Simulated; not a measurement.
# Sb2Na2Ti2O, PBE with spin-orbit coupling: a self-consistent calculation at fixed positions

Program: an electronic-structure code (development build), plane waves with its own PAW datasets. The cell is strained, with displaced atoms. It was generated, and needn't be a real material.

## Input

Lengths are in Å, energies in eV and positions fractional. Keys for the starting density, mixing and convergence are left out.

```yaml
crystal:
  lattice:
    - [0.091434, 4.156983, 0.073584]
    - [4.15968, 0.091434, -0.006255]
    - [2.138028, 1.977505, -8.254543]
  atoms:
    - { symbol: Sb, position: [0.119494, 0.137766, 0.738707] }
    - { symbol: Sb, position: [0.928446, 0.854239, 0.248059] }
    - { symbol: Na, position: [0.322528, 0.34784, 0.382938] }
    - { symbol: Na, position: [0.687233, 0.673721, 0.622893] }
    - { symbol: Ti, position: [0.495552, 0.977561, 0.003402], spin: 1, spin_axis: [0.02199, 0.9996, 0.01769] }
    - { symbol: Ti, position: [0.968001, 0.500175, 0.028325], spin: 1, spin_axis: [0.02199, 0.9996, 0.01769] }
    - { symbol: O, position: [0.516415, 0.447671, 0.998371] }
kpoints:
  mp_grid: { grid: [5, 5, 2], shift: [0.5, 0.0, 0.0] }
magnetization:
  noncollinear: true
  spin_orbit: true
scf:
  occupations: { method: fermi_dirac, width: 0.0551 }
hamiltonian:
  pseudopotentials: { kind: paw_fr }
  xc: pbe
total_charge: -1
basis:
  ecutwfc: 420
```

## Result

The moments were held by a constraint that the input above leaves out: spin_locking {"lock_directions": true}.

- Free energy: -21508.4121 eV per cell, -3072.6303 eV per atom (its zero depends on the PAW datasets)
- Energy extrapolated to zero smearing: -21508.3932 eV per cell
- Valence electrons: 79
- k-points at the start of the run: 50
- Spin: spinor wavefunctions
- Total spin moment of the cell: about (0.0, 0.3, 0.0) μB

Electrons near each atom are the smooth valence density's integral over a sphere (radii in Å: Sb 1.40, Na 1.40, Ti 1.40, O 0.95). The spheres may overlap, only waves up to 11 Å⁻¹ are summed, and the values aren't ionic charges. The spin moments are the program's own, under a smooth weight round each atom that overlaps its neighbours', so an atom can show some of a neighbour's spin and they needn't add up to the total.

| Atom | Electrons | Spin moment (x, y, z), μB |
|---|---|---|
| Sb 1 | 13.30 | 0.00, 0.00, 0.00 |
| Sb 2 | 13.43 | 0.00, 0.00, 0.00 |
| Na 3 | 8.40 | 0.00, 0.00, 0.00 |
| Na 4 | 8.38 | 0.00, 0.00, 0.00 |
| Ti 5 | 11.17 | 0.00, 0.05, 0.00 |
| Ti 6 | 11.16 | 0.00, 0.16, 0.00 |
| O 7 | 5.73 | 0.00, 0.02, 0.00 |

Long-wave Fourier components of the smooth valence density, as its integral over the cell times exp(-iG·r), in electrons:

| h k l | d, Å | Re | Im |
|---|---|---|---|
| 0 0 1 | 8.284 | 14.6 | -1.92 |
| 0 0 2 | 4.142 | 1.21 | -5.36 |
| 1 0 0 | 4.062 | 6.79 | -0.47 |
| 0 1 1 | 4.036 | 9.01 | 2.35 |
| 0 1 0 | 4.028 | 1.33 | 0.54 |
| 1 0 1 | 3.994 | 1.99 | -0.45 |
| 1 0 -1 | 3.377 | -3.77 | 5.20 |
| 0 1 2 | 3.328 | -5.62 | -0.65 |
| 0 1 -1 | 3.314 | -6.53 | -1.97 |
| 1 0 2 | 3.264 | -8.92 | -0.43 |
| 1 1 1 | 3.005 | 20.4 | -3.17 |
| 1 -1 0 | 2.875 | 19.2 | -4.91 |
| 1 1 0 | 2.845 | -15.6 | -1.04 |
| 1 1 2 | 2.804 | -22.9 | 2.86 |
